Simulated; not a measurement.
# Os2B4, a composed functional: a self-consistent calculation at fixed positions

Program: an electronic-structure code (development build), plane waves with its own PAW datasets. The cell is strained, with displaced atoms. It was generated, and needn't be a real material.

## Input

Lengths are in Å, energies in eV and positions fractional. Keys for the starting density, mixing and convergence are left out.

```yaml
crystal:
  lattice:
    - [4.556951, 0.134504, 0.058351]
    - [0.082471, 2.793892, -0.05608]
    - [0.050777, -0.07959, 4.039413]
  atoms:
    - { symbol: Os, position: [0.976322, 0.03446, 0.121575], spin: 2.0 }
    - { symbol: Os, position: [0.527495, 0.522939, 0.921284], spin: 2.0 }
    - { symbol: B, position: [0.796631, 0.048134, 0.672205] }
    - { symbol: B, position: [0.214927, 0.992724, 0.618091] }
    - { symbol: B, position: [0.294054, 0.507365, 0.377849] }
    - { symbol: B, position: [0.675005, 0.49843, 0.371133] }
kpoints:
  mp_grid: { grid: [2, 4, 3], shift: [0, 0, 0] }
magnetization:
  spin_polarized: true
scf:
  occupations: { method: gaussian, width: 0.2419 }
hamiltonian:
  pseudopotentials: { kind: paw }
  xc:
    exchange: pbe
    correlation: pbe
    exx: { coeff: 0.285, omega: 0.306 }
basis:
  ecutwfc: 420
```

## Result

The hybrid ran on the mesh above. Its free energy and density were then corrected to a 4×6×5 mesh, by adding the change that a PBE run showed between the two meshes.

- Free energy: -23395.2261 eV per cell, -3899.2043 eV per atom (its zero depends on the PAW datasets)
- Valence electrons: 44
- k-points at the start of the run: 14
- Spin: collinear, with every site's spin moment under 0.01 μB

Electrons near each atom are the smooth valence density's integral over a sphere (radii in Å: Os 1.40, B 1.15). The spheres may overlap, only waves up to 11 Å⁻¹ are summed, and the values aren't ionic charges.

| Atom | Electrons |
|---|---|
| Os 1 | 15.66 |
| Os 2 | 15.82 |
| B 3 | 3.65 |
| B 4 | 3.37 |
| B 5 | 3.65 |
| B 6 | 3.71 |

Long-wave Fourier components of the smooth valence density, as the integral over the cell of the density times exp(-iG·r), in electrons:

| h k l | d, Å | Re | Im |
|---|---|---|---|
| 1 0 0 | 4.550 | -0.41 | 3.75 |
| 0 0 1 | 4.036 | 13.4 | -2.25 |
| 1 0 1 | 3.061 | -1.24 | -6.27 |
| 1 0 -1 | 2.979 | -0.97 | 12.0 |
| 0 1 0 | 2.788 | -0.24 | -0.89 |
| 1 1 0 | 2.443 | 15.4 | -2.74 |
| 0 1 -1 | 2.339 | 0.33 | 4.92 |
| 1 -1 0 | 2.317 | 13.3 | 2.24 |
| 2 0 0 | 2.275 | 9.49 | -0.42 |
| 0 1 1 | 2.252 | -2.01 | -5.04 |
| 1 1 -1 | 2.110 | 7.55 | -0.38 |
| 1 1 1 | 2.071 | 8.28 | -2.86 |
| 1 -1 1 | 2.052 | 9.30 | 0.16 |
| 0 0 2 | 2.018 | 2.62 | -0.62 |

This state isn't known to be the ground state.
